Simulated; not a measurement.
# Ba2CaOsO6, r2SCAN: a self-consistent calculation at fixed positions

Program: an electronic-structure code (development build), plane waves with its own PAW datasets. The cell is strained, with displaced atoms. It was generated, and needn't be a real material.

## Input

Lengths are in Å, energies in eV and positions fractional. Keys for the starting density, mixing and convergence are left out.

```yaml
crystal:
  lattice:
    - [-0.01503, 4.223307, 4.197507]
    - [4.176605, 0.03175, 4.150726]
    - [4.253061, 4.252983, -0.044706]
  atoms:
    - { symbol: Ba, position: [0.219963, 0.293514, 0.262481] }
    - { symbol: Ba, position: [0.750041, 0.804028, 0.710582] }
    - { symbol: Ca, position: [0.496671, 0.505033, 0.482542] }
    - { symbol: Os, position: [0.995489, 0.039595, 0.969094] }
    - { symbol: O, position: [0.747302, 0.26293, 0.209248] }
    - { symbol: O, position: [0.259854, 0.715199, 0.227361] }
    - { symbol: O, position: [0.225374, 0.783685, 0.786307] }
    - { symbol: O, position: [0.786051, 0.236137, 0.763297] }
    - { symbol: O, position: [0.242477, 0.227349, 0.773039] }
    - { symbol: O, position: [0.77086, 0.772029, 0.184284] }
kpoints:
  mp_grid: { grid: [4, 4, 4], shift: [0.0, 0.5, 0.0] }
magnetization:
  spin_polarized: false
scf:
  occupations: { method: fermi_dirac, width: 0.1253 }
  lower_state_search: "off"
hamiltonian:
  pseudopotentials: { kind: paw }
  xc: r2scan
basis:
  ecutwfc: 500
```

## Result

- Free energy: -28567.4091 eV per cell, -2856.7409 eV per atom (its zero depends on the PAW datasets)
- Energy extrapolated to zero smearing: -28567.2346 eV per cell
- Valence electrons: 82
- k-points at the start of the run: 32
- Spin: not polarised

Electrons near each atom are the smooth valence density's integral over a sphere (radii in Å: Ba 1.40, Ca 1.40, Os 1.40, O 0.95). The spheres may overlap, only waves up to 11 Å⁻¹ are summed, and the values aren't ionic charges.

| Atom | Electrons |
|---|---|
| Ba 1 | 7.38 |
| Ba 2 | 7.34 |
| Ca 3 | 8.87 |
| Os 4 | 15.93 |
| O 5 | 5.71 |
| O 6 | 5.68 |
| O 7 | 5.74 |
| O 8 | 5.84 |
| O 9 | 5.78 |
| O 10 | 5.66 |

Long-wave Fourier components of the smooth valence density, as the integral over the cell of the density times exp(-iG·r), in electrons:

| h k l | d, Å | Re | Im |
|---|---|---|---|
| 0 0 1 | 4.923 | 9.35 | 1.57 |
| 1 0 0 | 4.878 | 8.43 | 0.13 |
| 1 1 1 | 4.854 | 9.99 | -1.23 |
| 0 1 0 | 4.806 | 6.13 | -2.90 |
| 1 0 1 | 4.222 | 17.8 | 4.71 |
| 0 1 1 | 4.221 | 18.5 | 7.04 |
| 1 1 0 | 4.196 | 18.3 | -0.39 |
| 1 0 -1 | 3.009 | 12.9 | -2.57 |
| 1 1 2 | 3.007 | 12.8 | 4.00 |
| 2 1 1 | 2.977 | 12.5 | 1.24 |
| 0 1 -1 | 2.975 | 11.1 | -8.49 |
| 1 -1 0 | 2.964 | 11.8 | 5.50 |
| 1 2 1 | 2.944 | 11.0 | -2.33 |
| 0 1 2 | 2.570 | 5.06 | 1.77 |

This state isn't known to be the ground state.
